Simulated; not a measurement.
# Th2Si2O8, a composed functional: a self-consistent calculation at fixed positions

Program: an electronic-structure code (development build), plane waves with its own PAW datasets. The cell is strained, with displaced atoms. It was generated, and needn't be a real material.

## Input

Lengths are in Å, energies in eV and positions fractional. Keys for the starting density, mixing and convergence are left out.

```yaml
crystal:
  lattice:
    - [-3.607296, 3.516483, 3.25709]
    - [3.546384, -3.500737, 3.170557]
    - [3.642854, 3.536295, -3.239316]
  atoms:
    - { symbol: Th, position: [0.015023, 0.011931, 0.015979] }
    - { symbol: Th, position: [0.732339, 0.238128, 0.477733] }
    - { symbol: Si, position: [0.506362, 0.493392, 0.013531] }
    - { symbol: Si, position: [0.248981, 0.740672, 0.506484] }
    - { symbol: O, position: [0.506862, 0.348673, 0.163105] }
    - { symbol: O, position: [0.095351, 0.443264, 0.342636] }
    - { symbol: O, position: [0.185713, 0.372499, 0.854024] }
    - { symbol: O, position: [0.089824, 0.737699, 0.669807] }
    - { symbol: O, position: [0.221199, 0.894681, 0.328566] }
    - { symbol: O, position: [0.659685, 0.484231, 0.839918] }
    - { symbol: O, position: [0.57503, 0.895842, 0.67158] }
    - { symbol: O, position: [0.654556, 0.830668, 0.159792] }
kpoints:
  mp_grid: { grid: [4, 4, 4], shift: [0.0, 0.0, 0.0] }
magnetization:
  spin_polarized: false
scf:
  occupations: { method: fermi_dirac }
  lower_state_search: "off"
hamiltonian:
  pseudopotentials: { kind: paw }
  xc: { exchange: r2scan, correlation: pbesol }
basis:
  ecutwfc: 500
```

## Result

- Free energy: -32382.3607 eV per cell, -2698.5301 eV per atom (its zero depends on the PAW datasets)
- Energy extrapolated to zero smearing: -32382.3607 eV per cell
- Valence electrons: 80
- k-points at the start of the run: 36
- Spin: not polarised

Electrons near each atom are the smooth valence density's integral over a sphere (radii in Å: Th 1.40, Si 1.40, O 0.95). The spheres may overlap, only waves up to 11 Å⁻¹ are summed, and the values aren't ionic charges.

| Atom | Electrons |
|---|---|
| Th 1 | 8.38 |
| Th 2 | 8.38 |
| Si 3 | 9.04 |
| Si 4 | 9.11 |
| O 5 | 6.12 |
| O 6 | 6.07 |
| O 7 | 5.92 |
| O 8 | 5.94 |
| O 9 | 5.93 |
| O 10 | 5.90 |
| O 11 | 5.93 |
| O 12 | 5.92 |

Long-wave Fourier components of the smooth valence density, as its integral over the cell times exp(-iG·r), in electrons:

| h k l | d, Å | Re | Im |
|---|---|---|---|
| 0 0 1 | 5.060 | 1.28 | -1.90 |
| 1 -1 0 | 5.009 | -1.35 | 0.24 |
| 1 0 -1 | 4.837 | -0.13 | -0.15 |
| 1 0 0 | 4.762 | 0.09 | -0.30 |
| 0 1 0 | 4.746 | -1.44 | 0.63 |
| 0 1 -1 | 4.738 | 1.54 | 0.90 |
| 1 -1 -1 | 3.594 | 23.9 | 0.99 |
| 1 -1 1 | 3.526 | 22.1 | -0.60 |
| 1 1 -1 | 3.213 | -0.05 | 0.46 |
| 1 0 -2 | 2.893 | -4.33 | -5.67 |
| 2 -1 -1 | 2.879 | -2.59 | -4.98 |
| 0 1 1 | 2.859 | -5.50 | -6.43 |
| 0 1 -2 | 2.853 | -6.18 | 4.14 |
| 2 -1 0 | 2.845 | -5.32 | 3.86 |

This state isn't known to be the ground state.
